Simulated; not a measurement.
# CH4, a composed functional: a self-consistent calculation at fixed positions

Program: an electronic-structure code (development build), plane waves with its own PAW datasets. The system is an isolated atom, molecule or cluster in a periodic box.

## Input

Lengths are in Å, energies in eV and positions fractional. Keys for the starting density, mixing and convergence are left out.

```yaml
crystal:
  lattice:
    - [8.802967, 0.0, 0.0]
    - [0.0, 8.965057, 0.0]
    - [0.0, 0.0, 8.951329]
  atoms:
    - { symbol: C, position: [0.508453834, 0.484172911, 0.49988994] }
    - { symbol: H, position: [0.564479193, 0.435912815, 0.59085228] }
    - { symbol: H, position: [0.583956677, 0.496743947, 0.40914772] }
    - { symbol: H, position: [0.416043323, 0.408521166, 0.464325309] }
    - { symbol: H, position: [0.456292597, 0.591478834, 0.528075177] }
kpoints:
  mp_grid: { grid: [1, 1, 1], shift: [0.0, 0.0, 0.0] }
magnetization:
  spin_polarized: false
scf:
  occupations: { method: gaussian, width: 0.1636 }
  lower_state_search: "off"
hamiltonian:
  pseudopotentials: { kind: paw }
  xc: { exchange: slater, correlation: pbe }
basis:
  ecutwfc: 420
```

## Result

- Free energy: -298.2309 eV per cell, -59.6462 eV per atom (its zero depends on the PAW datasets)
- Energy extrapolated to zero smearing: -298.2309 eV per cell
- Valence electrons: 8
- k-points at the start of the run: 1
- Spin: not polarised

Electrons near each atom are the smooth valence density's integral over a sphere (radii in Å: C 1.06, H 0.66). The spheres may overlap, only waves up to 11 Å⁻¹ are summed, and the values aren't ionic charges.

| Atom | Electrons |
|---|---|
| C 1 | 4.66 |
| H 2 | 0.90 |
| H 3 | 0.89 |
| H 4 | 0.83 |
| H 5 | 0.84 |

Long-wave Fourier components of the smooth valence density, as its integral over the cell times exp(-iG·r), in electrons:

| h k l | d, Å | Re | Im |
|---|---|---|---|
| 0 1 0 | 8.965 | -7.19 | -0.76 |
| 0 0 1 | 8.951 | -7.24 | -0.04 |
| 1 0 0 | 8.803 | -7.20 | 0.32 |
| 0 1 1 | 6.334 | 6.50 | 0.73 |
| 0 1 -1 | 6.334 | 6.53 | 0.60 |
| 1 1 0 | 6.281 | 6.52 | 0.28 |
| 1 -1 0 | 6.281 | 6.43 | -1.02 |
| 1 0 1 | 6.276 | 6.53 | -0.21 |
| 1 0 -1 | 6.276 | 6.54 | -0.21 |
| 1 1 1 | 5.142 | -5.92 | -0.22 |
| 1 1 -1 | 5.142 | -5.91 | -0.39 |
| 1 -1 1 | 5.142 | -5.88 | 0.69 |
| 1 -1 -1 | 5.142 | -5.83 | 0.97 |
| 0 2 0 | 4.482 | 5.22 | 1.23 |

This state isn't known to be the ground state.
